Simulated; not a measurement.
# Y3Ga3Mg3, PBE: a self-consistent calculation at fixed positions

Program: an electronic-structure code (development build), plane waves with its own PAW datasets. The cell is a slab in vacuum. It was generated, and needn't be a real material.

## Input

Lengths are in Å, energies in eV and positions fractional. Keys for the starting density, mixing and convergence are left out.

```yaml
crystal:
  lattice:
    - [4.355501, 0.0, 0.0]
    - [0.004337, -7.10186, 0.0]
    - [0.0, 0.0, 17.227739]
  atoms:
    - { symbol: "Y", position: [0.535264, 0.810014, 0.253696] }
    - { symbol: "Y", position: [0.486623, 0.317419, 0.191081] }
    - { symbol: "Y", position: [0.549477, 0.653473, 0.012393] }
    - { symbol: Ga, position: [0.952921, 0.582386, 0.153232] }
    - { symbol: Ga, position: [0.018696, 0.055188, 0.287128] }
    - { symbol: Ga, position: [0.481228, 0.061636, 0.050976] }
    - { symbol: Mg, position: [0.981086, 0.983737, 0.134745] }
    - { symbol: Mg, position: [0.084034, 0.460579, 0.288106] }
    - { symbol: Mg, position: [0.063372, 0.29287, 0.04336] }
kpoints:
  mp_grid: { grid: [4, 3, 1], shift: [0.5, 0.0, 0.0] }
magnetization:
  spin_polarized: false
scf:
  occupations: { method: fermi_dirac }
  lower_state_search: "off"
hamiltonian:
  pseudopotentials: { kind: paw }
  xc: pbe
basis:
  ecutwfc: 420
```

## Result

- Free energy: -28664.5901 eV per cell, -3184.9545 eV per atom (its zero depends on the PAW datasets)
- Energy extrapolated to zero smearing: -28664.4477 eV per cell
- Valence electrons: 102
- k-points at the start of the run: 6
- Spin: not polarised

Electrons near each atom are the smooth valence density's integral over a sphere (radii in Å: Y 1.40, Ga 1.40, Mg 1.40). The spheres may overlap, only waves up to 11 Å⁻¹ are summed, and the values aren't ionic charges.

| Atom | Electrons |
|---|---|
| Y 1 | 8.85 |
| Y 2 | 8.95 |
| Y 3 | 8.72 |
| Ga 4 | 12.13 |
| Ga 5 | 11.97 |
| Ga 6 | 12.07 |
| Mg 7 | 9.13 |
| Mg 8 | 9.04 |
| Mg 9 | 9.03 |

Long-wave Fourier components of the smooth valence density, as its integral over the cell times exp(-iG·r), in electrons:

| h k l | d, Å | Re | Im |
|---|---|---|---|
| 0 0 1 | 17.228 | 44.5 | -68.2 |
| 0 0 2 | 8.614 | -14.3 | -31.2 |
| 0 1 0 | 7.102 | 4.26 | -5.26 |
| 0 1 1 | 6.566 | -1.84 | -5.95 |
| 0 1 -1 | 6.566 | 4.19 | -0.21 |
| 0 0 3 | 5.743 | 8.49 | 1.95 |
| 0 1 2 | 5.480 | -0.60 | -2.82 |
| 0 1 -2 | 5.480 | 3.92 | -2.69 |
| 0 1 3 | 4.465 | 1.46 | -9.63 |
| 0 1 -3 | 4.465 | 12.2 | -0.16 |
| 1 0 0 | 4.356 | 11.7 | -2.57 |
| 0 0 4 | 4.307 | 16.8 | -19.5 |
| 1 0 1 | 4.223 | -6.82 | -14.5 |
| 1 0 -1 | 4.223 | -2.90 | 17.2 |

This state isn't known to be the ground state.
